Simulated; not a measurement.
# F12K, PBE: a self-consistent calculation at fixed positions

Program: an electronic-structure code (development build), plane waves with its own PAW datasets. The system is an isolated atom, molecule or cluster in a periodic box.

## Input

Lengths are in Å, energies in eV and positions fractional. Keys for the starting density, mixing and convergence are left out.

```yaml
crystal:
  lattice:
    - [15.652429, 0.0, 0.0]
    - [0.0, 15.652429, 0.0]
    - [0.0, 0.0, 15.652429]
  atoms:
    - { symbol: F, position: [0.491086793, 0.382100441, 0.382100441] }
    - { symbol: F, position: [0.617899559, 0.508913207, 0.382100441] }
    - { symbol: F, position: [0.617899559, 0.382100441, 0.508913207] }
    - { symbol: F, position: [0.382100441, 0.491086793, 0.382100441] }
    - { symbol: F, position: [0.508913207, 0.617899559, 0.382100441] }
    - { symbol: F, position: [0.382100441, 0.617899559, 0.508913207] }
    - { symbol: F, position: [0.508913207, 0.382100441, 0.617899559] }
    - { symbol: F, position: [0.382100441, 0.508913207, 0.617899559] }
    - { symbol: F, position: [0.382100441, 0.382100441, 0.491086793] }
    - { symbol: K, position: [0.5, 0.5, 0.5] }
    - { symbol: F, position: [0.491086793, 0.617899559, 0.617899559] }
    - { symbol: F, position: [0.617899559, 0.491086793, 0.617899559] }
    - { symbol: F, position: [0.617899559, 0.617899559, 0.491086793] }
kpoints:
  mp_grid: { grid: [1, 1, 1], shift: [0.0, 0.0, 0.0] }
magnetization:
  spin_polarized: true
scf:
  occupations: { method: fermi_dirac }
hamiltonian:
  pseudopotentials: { kind: paw }
  xc: pbe
basis:
  ecutwfc: 420
```

## Result

- Free energy: -11202.2024 eV per cell, -861.7079 eV per atom (its zero depends on the PAW datasets)
- Energy extrapolated to zero smearing: -11202.0291 eV per cell
- Valence electrons: 93
- k-points at the start of the run: 1
- Spin: collinear
- Total spin moment of the cell: about 11.0 μB

Electrons near each atom are the smooth valence density's integral over a sphere (radii in Å: F 0.96, K 1.40). The spheres may overlap, only waves up to 11 Å⁻¹ are summed, and the values aren't ionic charges. The spin moments are the program's own, from other spheres that don't overlap.

| Atom | Electrons | Spin moment, μB |
|---|---|---|
| F 1 | 6.28 | 0.90 |
| F 2 | 6.28 | 0.90 |
| F 3 | 6.28 | 0.90 |
| F 4 | 6.28 | 0.90 |
| F 5 | 6.28 | 0.90 |
| F 6 | 6.28 | 0.90 |
| F 7 | 6.28 | 0.90 |
| F 8 | 6.28 | 0.90 |
| F 9 | 6.28 | 0.90 |
| K 10 | 7.94 | -0.01 |
| F 11 | 6.28 | 0.90 |
| F 12 | 6.28 | 0.90 |
| F 13 | 6.28 | 0.90 |

Long-wave Fourier components of the smooth valence density, as its integral over the cell times exp(-iG·r), in electrons:

| h k l | d, Å | Re | Im |
|---|---|---|---|
| 0 0 1 | 15.652 | -77.2 | 0.00 |
| 0 1 0 | 15.652 | -77.2 | 0.00 |
| 1 0 0 | 15.652 | -77.2 | 0.00 |
| 0 1 1 | 11.068 | 63.7 | 0.00 |
| 0 1 -1 | 11.068 | 63.7 | 0.00 |
| 1 0 1 | 11.068 | 63.7 | 0.00 |
| 1 0 -1 | 11.068 | 63.7 | 0.00 |
| 1 1 0 | 11.068 | 63.7 | 0.00 |
| 1 -1 0 | 11.068 | 63.7 | 0.00 |
| 1 1 1 | 9.037 | -52.4 | 2.15 |
| 1 1 -1 | 9.037 | -52.4 | -2.15 |
| 1 -1 1 | 9.037 | -52.4 | -2.15 |
| 1 -1 -1 | 9.037 | -52.4 | 2.15 |
| 0 0 2 | 7.826 | 39.4 | 0.00 |

This state isn't known to be the ground state.
